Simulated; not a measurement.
# GdO2F, BLYP: a self-consistent calculation at fixed positions

Program: an electronic-structure code (development build), plane waves with its own PAW datasets. The system is an isolated atom, molecule or cluster in a periodic box.

## Input

Lengths are in Å, energies in eV and positions fractional. Keys for the starting density, mixing and convergence are left out.

```yaml
crystal:
  lattice:
    - [14.57659, 0.0, 0.0]
    - [0.0, 13.726467, 0.0]
    - [0.0, 0.0, 13.31102]
  atoms:
    - { symbol: Gd, position: [0.503010573, 0.487577491, 0.513226068], spin: 7 }
    - { symbol: O, position: [0.637936448, 0.440438874, 0.603512586] }
    - { symbol: O, position: [0.505648835, 0.615512736, 0.396487414] }
    - { symbol: F, position: [0.362063552, 0.384487264, 0.531119974] }
kpoints:
  mp_grid: { grid: [1, 1, 1], shift: [0.0, 0.0, 0.0] }
magnetization:
  spin_polarized: true
scf:
  occupations: { method: gaussian, width: 0.0847 }
hamiltonian:
  pseudopotentials: { kind: paw }
  xc: blyp
basis:
  ecutwfc: 420
```

## Result

- Free energy: -11299.1662 eV per cell, -2824.7916 eV per atom (its zero depends on the PAW datasets)
- Energy extrapolated to zero smearing: -11299.1662 eV per cell
- Valence electrons: 37
- k-points at the start of the run: 1
- Spin: collinear
- Total spin moment of the cell: about 5.0 μB

Electrons near each atom are the smooth valence density's integral over a sphere (radii in Å: Gd 1.40, O 0.95, F 0.96). The spheres may overlap, only waves up to 11 Å⁻¹ are summed, and the values aren't ionic charges. The spin moments are the program's own, from other spheres that don't overlap.

| Atom | Electrons | Spin moment, μB |
|---|---|---|
| Gd 1 | 15.49 | 6.80 |
| O 2 | 5.27 | -0.91 |
| O 3 | 5.29 | -0.87 |
| F 4 | 6.57 | -0.02 |

Long-wave Fourier components of the smooth valence density, as its integral over the cell times exp(-iG·r), in electrons:

| h k l | d, Å | Re | Im |
|---|---|---|---|
| 1 0 0 | 14.577 | -31.4 | -0.31 |
| 0 1 0 | 13.726 | -32.3 | -4.31 |
| 0 0 1 | 13.311 | -33.4 | 2.77 |
| 1 1 0 | 9.993 | 25.6 | 1.02 |
| 1 -1 0 | 9.993 | 29.8 | -2.42 |
| 1 0 1 | 9.829 | 26.8 | 0.35 |
| 1 0 -1 | 9.829 | 30.2 | 2.14 |
| 0 1 1 | 9.556 | 34.2 | 1.48 |
| 0 1 -1 | 9.556 | 24.3 | 7.57 |
| 1 1 1 | 7.992 | -25.2 | -0.53 |
| 1 1 -1 | 7.992 | -20.6 | -4.16 |
| 1 -1 1 | 7.992 | -21.7 | 2.98 |
| 1 -1 -1 | 7.992 | -33.3 | 0.97 |
| 2 0 0 | 7.288 | 19.0 | 0.10 |

This state isn't known to be the ground state.
